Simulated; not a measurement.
# Hg2P2O8Li2, PBE: a self-consistent calculation at fixed positions

Program: an electronic-structure code (development build), plane waves with its own PAW datasets. The cell is strained, with displaced atoms. It was generated, and needn't be a real material.

## Input

Lengths are in Å, energies in eV and positions fractional. Keys for the starting density, mixing and convergence are left out.

```yaml
crystal:
  lattice:
    - [4.696816, -0.002748, -0.027036]
    - [-0.002748, 4.706431, 0.023184]
    - [-0.047376, 0.040626, 8.034647]
  atoms:
    - { symbol: Hg, position: [0.542907, 0.996283, 0.153191] }
    - { symbol: Hg, position: [0.975832, 0.512778, 0.834706] }
    - { symbol: P, position: [0.981265, 0.479367, 0.262766] }
    - { symbol: P, position: [0.501322, 0.999644, 0.731443] }
    - { symbol: O, position: [0.163648, 0.286575, 0.133163] }
    - { symbol: O, position: [0.313439, 0.783148, 0.86807] }
    - { symbol: O, position: [0.796485, 0.703997, 0.136016] }
    - { symbol: O, position: [0.695534, 0.200712, 0.865599] }
    - { symbol: O, position: [0.189102, 0.698474, 0.361486] }
    - { symbol: O, position: [0.691758, 0.816142, 0.631445] }
    - { symbol: O, position: [0.807327, 0.327465, 0.365369] }
    - { symbol: O, position: [0.306177, 0.153893, 0.621438] }
    - { symbol: Li, position: [0.490591, 0.479346, 0.492159] }
    - { symbol: Li, position: [0.002807, 0.998369, 0.513699] }
kpoints:
  mp_grid: { grid: [4, 4, 3], shift: [0.5, 0.0, 0.5] }
magnetization:
  spin_polarized: false
scf:
  occupations: { method: fermi_dirac }
  lower_state_search: "off"
hamiltonian:
  pseudopotentials: { kind: paw }
  xc: pbe
basis:
  ecutwfc: 420
```

## Result

- Free energy: -34088.7845 eV per cell, -2434.9132 eV per atom (its zero depends on the PAW datasets)
- Energy extrapolated to zero smearing: -34088.7845 eV per cell
- Valence electrons: 104
- k-points at the start of the run: 24
- Spin: not polarised

Electrons near each atom are the smooth valence density's integral over a sphere (radii in Å: Hg 1.40, P 1.39, O 0.95, Li 1.40). The spheres may overlap, only waves up to 11 Å⁻¹ are summed, and the values aren't ionic charges.

| Atom | Electrons |
|---|---|
| Hg 1 | 18.77 |
| Hg 2 | 18.65 |
| P 3 | 9.28 |
| P 4 | 9.00 |
| O 5 | 5.73 |
| O 6 | 5.70 |
| O 7 | 5.88 |
| O 8 | 5.76 |
| O 9 | 5.79 |
| O 10 | 5.94 |
| O 11 | 6.10 |
| O 12 | 5.99 |
| Li 13 | 3.21 |
| Li 14 | 3.57 |

Long-wave Fourier components of the smooth valence density, as its integral over the cell times exp(-iG·r), in electrons:

| h k l | d, Å | Re | Im |
|---|---|---|---|
| 0 0 1 | 8.034 | 13.6 | 0.21 |
| 0 1 0 | 4.706 | 1.09 | 2.03 |
| 1 0 0 | 4.697 | 0.99 | 7.46 |
| 0 1 1 | 4.079 | -1.34 | -8.66 |
| 1 0 -1 | 4.075 | -1.96 | -4.74 |
| 0 1 -1 | 4.043 | 1.33 | 10.3 |
| 1 0 1 | 4.034 | 1.35 | 12.8 |
| 0 0 2 | 4.017 | -17.1 | -1.34 |
| 1 -1 0 | 3.326 | -31.1 | 0.70 |
| 1 1 0 | 3.323 | -30.3 | -0.50 |
| 1 -1 -1 | 3.090 | -21.1 | 4.15 |
| 1 1 -1 | 3.072 | -17.7 | 1.42 |
| 0 1 2 | 3.071 | 1.64 | -28.9 |
| 1 0 -2 | 3.070 | -4.10 | -25.3 |

This state isn't known to be the ground state.
